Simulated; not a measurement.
# Mo2, PBE: a self-consistent calculation at fixed positions

Program: an electronic-structure code (development build), plane waves with its own PAW datasets. The cell is strained, with displaced atoms. It was generated, and needn't be a real material.

## Input

Lengths are in Å, energies in eV and positions fractional. Keys for the starting density, mixing and convergence are left out.

```yaml
crystal:
  lattice:
    - [-1.997677, 4.127043, 2.016804]
    - [2.016066, -0.014245, 2.063682]
    - [1.979409, 2.043182, 0.022412]
  atoms:
    - { symbol: Mo, position: [0.994008, 0.053163, 0.875737] }
    - { symbol: Mo, position: [0.47093, 0.518254, 0.009491] }
kpoints:
  mp_grid: { grid: [4, 7, 8], shift: [0.0, 0.5, 0.5] }
magnetization:
  spin_polarized: false
scf:
  occupations: { method: fermi_dirac }
  lower_state_search: "off"
hamiltonian:
  pseudopotentials: { kind: paw }
  xc: pbe
basis:
  ecutwfc: 420
```

## Result

- Free energy: -9911.1943 eV per cell, -4955.5972 eV per atom (its zero depends on the PAW datasets)
- Energy extrapolated to zero smearing: -9911.1527 eV per cell
- Valence electrons: 28
- k-points at the start of the run: 112
- Spin: not polarised

Electrons near each atom are the smooth valence density's integral over a sphere (radii in Å: Mo 1.40). The spheres may overlap, only waves up to 11 Å⁻¹ are summed, and the values aren't ionic charges.

| Atom | Electrons |
|---|---|
| Mo 1 | 12.74 |
| Mo 2 | 12.74 |

Long-wave Fourier components of the smooth valence density, as its integral over the cell times exp(-iG·r), in electrons:

| h k l | d, Å | Re | Im |
|---|---|---|---|
| 1 0 0 | 4.672 | 0.17 | -1.57 |
| 0 1 0 | 2.476 | -0.30 | -1.32 |
| 1 0 1 | 2.457 | -1.87 | 3.68 |
| 0 1 1 | 2.421 | -0.49 | 3.60 |
| 1 -1 0 | 2.373 | 10.8 | 3.76 |
| 1 1 1 | 2.350 | 10.7 | 2.68 |
| 2 0 0 | 2.336 | 10.8 | 2.41 |
| 0 0 1 | 2.315 | 9.40 | 3.54 |
| 2 0 1 | 2.057 | 7.32 | 4.80 |
| 1 1 0 | 2.040 | 8.70 | -1.00 |
| 1 -1 -1 | 1.993 | 7.88 | -0.21 |
| 2 1 1 | 1.880 | -0.42 | 1.13 |
| 2 -1 0 | 1.877 | 0.13 | -0.28 |
| 1 0 -1 | 1.829 | -0.84 | -3.27 |

This state isn't known to be the ground state.
